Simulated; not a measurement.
# HgAg2Cl6, r2SCAN: a self-consistent calculation at fixed positions

Program: an electronic-structure code (development build), plane waves with its own PAW datasets. The cell is a known structure type with other elements put in, at an estimated volume. It was generated, and needn't be a real material.

## Input

Lengths are in Å, energies in eV and positions fractional. Keys for the starting density, mixing and convergence are left out.

```yaml
crystal:
  lattice:
    - [6.752541, 0.0, 0.0]
    - [-3.376271, 5.847878, 0.0]
    - [-3.376271, 1.949293, 5.729074]
  atoms:
    - { symbol: Hg, position: [0.5, 0.5, 0.5001] }
    - { symbol: Ag, position: [0.7657, 0.2343, 0.297] }
    - { symbol: Ag, position: [0.2343, 0.7657, 0.703] }
    - { symbol: Cl, position: [0.37217, 0.26833, 0.25641] }
    - { symbol: Cl, position: [0.73167, 0.84743, 0.25641] }
    - { symbol: Cl, position: [0.15257, 0.62783, 0.25641] }
    - { symbol: Cl, position: [0.62783, 0.73167, 0.74359] }
    - { symbol: Cl, position: [0.26833, 0.15257, 0.74359] }
    - { symbol: Cl, position: [0.84743, 0.37217, 0.74359] }
kpoints:
  mp_grid: { grid: [3, 3, 3], shift: [0.0, 0.0, 0.0] }
magnetization:
  spin_polarized: false
scf:
  occupations: { method: gaussian, width: 0.0433 }
  lower_state_search: "off"
hamiltonian:
  pseudopotentials: { kind: paw }
  xc: r2scan
basis:
  ecutwfc: 500
```

## Result

- Free energy: -35539.8928 eV per cell, -3948.8770 eV per atom (its zero depends on the PAW datasets)
- Energy extrapolated to zero smearing: -35539.8877 eV per cell
- Valence electrons: 100
- k-points at the start of the run: 14
- Spin: not polarised

Electrons near each atom are the smooth valence density's integral over a sphere (radii in Å: Hg 1.40, Ag 1.40, Cl 1.28). The spheres may overlap, only waves up to 11 Å⁻¹ are summed, and the values aren't ionic charges.

| Atom | Electrons |
|---|---|
| Hg 1 | 18.78 |
| Ag 2 | 17.77 |
| Ag 3 | 17.77 |
| Cl 4 | 6.18 |
| Cl 5 | 6.18 |
| Cl 6 | 6.18 |
| Cl 7 | 6.18 |
| Cl 8 | 6.18 |
| Cl 9 | 6.18 |

Long-wave Fourier components of the smooth valence density, as its integral over the cell times exp(-iG·r), in electrons:

| h k l | d, Å | Re | Im |
|---|---|---|---|
| 0 0 1 | 5.729 | -28.2 | 0.01 |
| 0 1 0 | 5.536 | -16.4 | 0.00 |
| 1 -1 -1 | 5.536 | -16.4 | -0.01 |
| 1 0 0 | 5.536 | -16.4 | 0.00 |
| 0 1 1 | 4.835 | -9.11 | -0.01 |
| 1 -1 0 | 4.835 | -9.11 | 0.00 |
| 1 0 -1 | 4.835 | -9.11 | 0.01 |
| 0 1 -1 | 3.463 | 34.7 | 0.01 |
| 1 -1 -2 | 3.463 | 34.7 | 0.02 |
| 1 0 1 | 3.463 | 34.7 | -0.01 |
| 1 -2 -1 | 3.376 | 30.0 | 0.01 |
| 1 1 0 | 3.376 | 30.0 | 0.00 |
| 2 -1 -1 | 3.376 | 30.0 | 0.01 |
| 0 1 2 | 2.963 | 0.91 | 0.02 |

This state isn't known to be the ground state.
